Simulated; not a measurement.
# NdN, a composed functional: a self-consistent calculation at fixed positions

Program: an electronic-structure code (development build), plane waves with its own PAW datasets. The cell is a known structure type with other elements put in, then strained and with its atoms displaced. It was generated, and needn't be a real material.

## Input

Lengths are in Å, energies in eV and positions fractional. Keys for the starting density, mixing and convergence are left out.

```yaml
crystal:
  lattice:
    - [-0.000925, 2.567165, 2.572845]
    - [2.566686, -0.001374, 2.573294]
    - [2.563627, 2.564556, 0.001684]
  atoms:
    - { symbol: Nd, position: [0.997639, 0.106047, 0.913169] }
    - { symbol: "N", position: [0.481064, 0.461183, 0.518069] }
kpoints:
  mp_grid: { grid: [6, 6, 6], shift: [0.0, 0.0, 0.0] }
magnetization:
  spin_polarized: false
scf:
  occupations: { method: cold, width: 0.077 }
  lower_state_search: "off"
hamiltonian:
  pseudopotentials: { kind: paw }
  xc:
    exchange: { pbe: { weight: 1.0, kappa: 1.118, mu: 0.2206 } }
    correlation: pbe
basis:
  ecutwfc: 420
```

## Result

- Free energy: -7723.6050 eV per cell, -3861.8025 eV per atom (its zero depends on the PAW datasets)
- Energy extrapolated to zero smearing: -7723.5991 eV per cell
- Valence electrons: 19
- k-points at the start of the run: 112
- Spin: not polarised

Electrons near each atom are the smooth valence density's integral over a sphere (radii in Å: Nd 1.40, N 1.02). The spheres may overlap, only waves up to 11 Å⁻¹ are summed, and the values aren't ionic charges.

| Atom | Electrons |
|---|---|
| Nd 1 | 11.71 |
| N 2 | 4.80 |

Long-wave Fourier components of the smooth valence density, as its integral over the cell times exp(-iG·r), in electrons:

| h k l | d, Å | Re | Im |
|---|---|---|---|
| 0 1 0 | 2.967 | 1.73 | -4.85 |
| 1 0 0 | 2.967 | 3.02 | -0.33 |
| 1 1 1 | 2.965 | 3.07 | -1.55 |
| 0 0 1 | 2.963 | 2.08 | 3.75 |
| 1 1 0 | 2.572 | 6.97 | -2.05 |
| 1 0 1 | 2.567 | 7.43 | 2.76 |
| 0 1 1 | 2.566 | 8.16 | -0.23 |
| 2 1 1 | 1.817 | 3.84 | 0.39 |
| 1 2 1 | 1.817 | 3.13 | -0.82 |
| 0 1 -1 | 1.816 | 2.38 | -1.58 |
| 1 -1 0 | 1.816 | 3.47 | 1.25 |
| 1 0 -1 | 1.816 | 3.61 | -0.79 |
| 1 1 2 | 1.813 | 3.74 | 1.21 |
| 1 2 0 | 1.551 | -0.54 | -1.83 |

This state isn't known to be the ground state.
